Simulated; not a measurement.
# AuY, PBEsol: a self-consistent calculation at fixed positions

Program: an electronic-structure code (development build), plane waves with its own PAW datasets. The cell is strained, with displaced atoms. It was generated, and needn't be a real material.

## Input

Lengths are in Å, energies in eV and positions fractional. Keys for the starting density, mixing and convergence are left out.

```yaml
crystal:
  lattice:
    - [3.47602, 0.003085, 0.002502]
    - [0.003085, 3.47167, -0.004179]
    - [0.002502, -0.004179, 3.475668]
  atoms:
    - { symbol: Au, position: [0.00937, 0.997004, 0.002175] }
    - { symbol: "Y", position: [0.501543, 0.495327, 0.488709] }
kpoints:
  mp_grid: { grid: [5, 5, 5], shift: [0.5, 0.0, 0.5] }
magnetization:
  spin_polarized: false
scf:
  occupations: { method: fermi_dirac }
  lower_state_search: "off"
hamiltonian:
  pseudopotentials: { kind: paw }
  xc: pbesol
basis:
  ecutwfc: 420
```

## Result

- Free energy: -16803.8432 eV per cell, -8401.9216 eV per atom (its zero depends on the PAW datasets)
- Energy extrapolated to zero smearing: -16803.8188 eV per cell
- Valence electrons: 30
- k-points at the start of the run: 63
- Spin: not polarised

Electrons near each atom are the smooth valence density's integral over a sphere (radii in Å: Au 1.40, Y 1.40). The spheres may overlap, only waves up to 11 Å⁻¹ are summed, and the values aren't ionic charges.

| Atom | Electrons |
|---|---|
| Au 1 | 17.98 |
| Y 2 | 8.96 |

Long-wave Fourier components of the smooth valence density, as its integral over the cell times exp(-iG·r), in electrons:

| h k l | d, Å | Re | Im |
|---|---|---|---|
| 1 0 0 | 3.476 | 7.03 | -0.72 |
| 0 0 1 | 3.476 | 7.06 | -0.62 |
| 0 1 0 | 3.472 | 7.06 | 0.07 |
| 1 0 1 | 2.460 | 13.4 | -0.44 |
| 0 1 -1 | 2.459 | 13.5 | 0.14 |
| 1 1 0 | 2.459 | 13.5 | -0.30 |
| 1 0 -1 | 2.456 | 13.4 | -0.75 |
| 1 -1 0 | 2.454 | 13.4 | -0.89 |
| 0 1 1 | 2.453 | 13.4 | 0.45 |
| 1 1 -1 | 2.008 | 4.06 | -0.03 |
| 1 -1 1 | 2.007 | 4.03 | -0.73 |
| 1 1 1 | 2.006 | 4.06 | -0.64 |
| 1 -1 -1 | 2.002 | 4.05 | -0.13 |
| 2 0 0 | 1.738 | 7.31 | -0.67 |

This state isn't known to be the ground state.
